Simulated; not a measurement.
# LiRhF6, PBE: a self-consistent calculation at fixed positions

Program: an electronic-structure code (development build), plane waves with its own PAW datasets. The cell is strained, with displaced atoms. It was generated, and needn't be a real material.

## Input

Lengths are in Å, energies in eV and positions fractional. Keys for the starting density, mixing and convergence are left out.

```yaml
crystal:
  lattice:
    - [2.504708, 4.419171, -0.056203]
    - [-2.655555, 4.506263, 0.000442]
    - [-0.000714, -3.004128, 4.485264]
  atoms:
    - { symbol: Li, position: [0.530298, 0.495267, 0.508685] }
    - { symbol: Rh, position: [0.010275, 0.988101, 0.985869] }
    - { symbol: F, position: [0.259195, 0.857248, 0.786909] }
    - { symbol: F, position: [0.616269, 0.185704, 0.74518] }
    - { symbol: F, position: [0.889033, 0.62307, 0.773704] }
    - { symbol: F, position: [0.776171, 0.091152, 0.242075] }
    - { symbol: F, position: [0.360599, 0.751553, 0.246425] }
    - { symbol: F, position: [0.134296, 0.331729, 0.264501] }
kpoints:
  mp_grid: { grid: [4, 4, 4], shift: [0.5, 0.0, 0.0] }
magnetization:
  spin_polarized: false
scf:
  occupations: { method: fermi_dirac }
  lower_state_search: "off"
hamiltonian:
  pseudopotentials: { kind: paw }
  xc: pbe
basis:
  ecutwfc: 420
```

## Result

- Free energy: -11454.9786 eV per cell, -1431.8723 eV per atom (its zero depends on the PAW datasets)
- Energy extrapolated to zero smearing: -11454.8177 eV per cell
- Valence electrons: 62
- k-points at the start of the run: 32
- Spin: not polarised

Electrons near each atom are the smooth valence density's integral over a sphere (radii in Å: Li 1.40, Rh 1.40, F 0.96). The spheres may overlap, only waves up to 11 Å⁻¹ are summed, and the values aren't ionic charges.

| Atom | Electrons |
|---|---|
| Li 1 | 3.21 |
| Rh 2 | 17.44 |
| F 3 | 6.77 |
| F 4 | 6.67 |
| F 5 | 6.68 |
| F 6 | 6.65 |
| F 7 | 6.67 |
| F 8 | 6.67 |

Long-wave Fourier components of the smooth valence density, as the integral over the cell of the density times exp(-iG·r), in electrons:

| h k l | d, Å | Re | Im |
|---|---|---|---|
| 0 0 1 | 4.466 | 12.9 | 0.96 |
| 0 1 0 | 4.310 | 14.8 | 1.82 |
| 1 1 -1 | 4.249 | 14.6 | 1.04 |
| 1 0 0 | 4.149 | 11.5 | -1.68 |
| 0 1 -1 | 3.731 | 20.1 | 2.75 |
| 1 0 -1 | 3.722 | 19.2 | -1.09 |
| 1 1 0 | 3.690 | 16.9 | 1.22 |
| 0 1 1 | 2.711 | 6.80 | 3.09 |
| 1 1 -2 | 2.696 | 6.36 | -1.95 |
| 1 0 1 | 2.632 | 6.84 | -1.59 |
| 1 2 -1 | 2.615 | 0.17 | -4.31 |
| 1 -1 0 | 2.579 | -2.56 | 0.85 |
| 2 1 -1 | 2.539 | -5.14 | -3.23 |
| 1 0 -2 | 2.315 | 3.41 | -2.93 |

This state isn't known to be the ground state.
